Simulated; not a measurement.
# Bi4Sm2Au2, r2SCAN: a self-consistent calculation at fixed positions

Program: an electronic-structure code (development build), plane waves with its own PAW datasets. The cell is a known structure type with other elements put in, at an estimated volume. It was generated, and needn't be a real material.

## Input

Lengths are in Å, energies in eV and positions fractional. Keys for the starting density, mixing and convergence are left out.

```yaml
crystal:
  lattice:
    - [4.555424, 0.0, 0.0]
    - [0.0, 4.555424, 0.0]
    - [0.0, 0.0, 9.723285]
  atoms:
    - { symbol: Bi, position: [0.25, 0.25, 0.81824] }
    - { symbol: Bi, position: [0.75, 0.75, 0.18176] }
    - { symbol: Sm, position: [0.75, 0.75, 0.7625] }
    - { symbol: Sm, position: [0.25, 0.25, 0.2375] }
    - { symbol: Bi, position: [0.75, 0.25, 0.5] }
    - { symbol: Bi, position: [0.25, 0.75, 0.5] }
    - { symbol: Au, position: [0.75, 0.25, 0.0] }
    - { symbol: Au, position: [0.25, 0.75, 0.0] }
kpoints:
  mp_grid: { grid: [4, 4, 2], shift: [0.0, 0.0, 0.0] }
magnetization:
  spin_polarized: false
scf:
  occupations: { method: fermi_dirac }
  lower_state_search: standard
hamiltonian:
  pseudopotentials: { kind: paw }
  xc: r2scan
basis:
  ecutwfc: 500
```

## Result

- Free energy: -92482.3614 eV per cell, -11560.2952 eV per atom (its zero depends on the PAW datasets)
- Energy extrapolated to zero smearing: -92482.2337 eV per cell
- Valence electrons: 130
- k-points at the start of the run: 20 (the crystal's symmetry wasn't imposed)
- Spin: not polarised

Electrons near each atom are the smooth valence density's integral over a sphere (radii in Å: Bi 1.40, Sm 1.40, Au 1.40). The spheres may overlap, only waves up to 11 Å⁻¹ are summed, and the values aren't ionic charges.

| Atom | Electrons |
|---|---|
| Bi 1 | 12.99 |
| Bi 2 | 12.99 |
| Sm 3 | 13.72 |
| Sm 4 | 13.72 |
| Bi 5 | 12.91 |
| Bi 6 | 12.91 |
| Au 7 | 17.96 |
| Au 8 | 17.96 |

Long-wave Fourier components of the smooth valence density, as its integral over the cell times exp(-iG·r), in electrons:

| h k l | d, Å | Re | Im |
|---|---|---|---|
| 0 0 1 | 9.723 | 22.2 | 0.00 |
| 0 0 2 | 4.862 | 15.2 | 0.00 |
| 0 1 1 | 4.125 | -3.23 | 0.00 |
| 0 1 -1 | 4.125 | 3.23 | 0.00 |
| 1 0 1 | 4.125 | -3.23 | 0.00 |
| 1 0 -1 | 4.125 | 3.23 | 0.00 |
| 0 1 2 | 3.324 | 10.3 | 0.00 |
| 0 1 -2 | 3.324 | -10.3 | 0.00 |
| 1 0 2 | 3.324 | 10.3 | 0.00 |
| 1 0 -2 | 3.324 | -10.3 | 0.00 |
| 0 0 3 | 3.241 | -12.8 | 0.00 |
| 1 1 0 | 3.221 | 6.57 | 0.00 |
| 1 -1 0 | 3.221 | -6.57 | 0.00 |
| 1 1 1 | 3.058 | -0.33 | 0.00 |

This state isn't known to be the ground state.
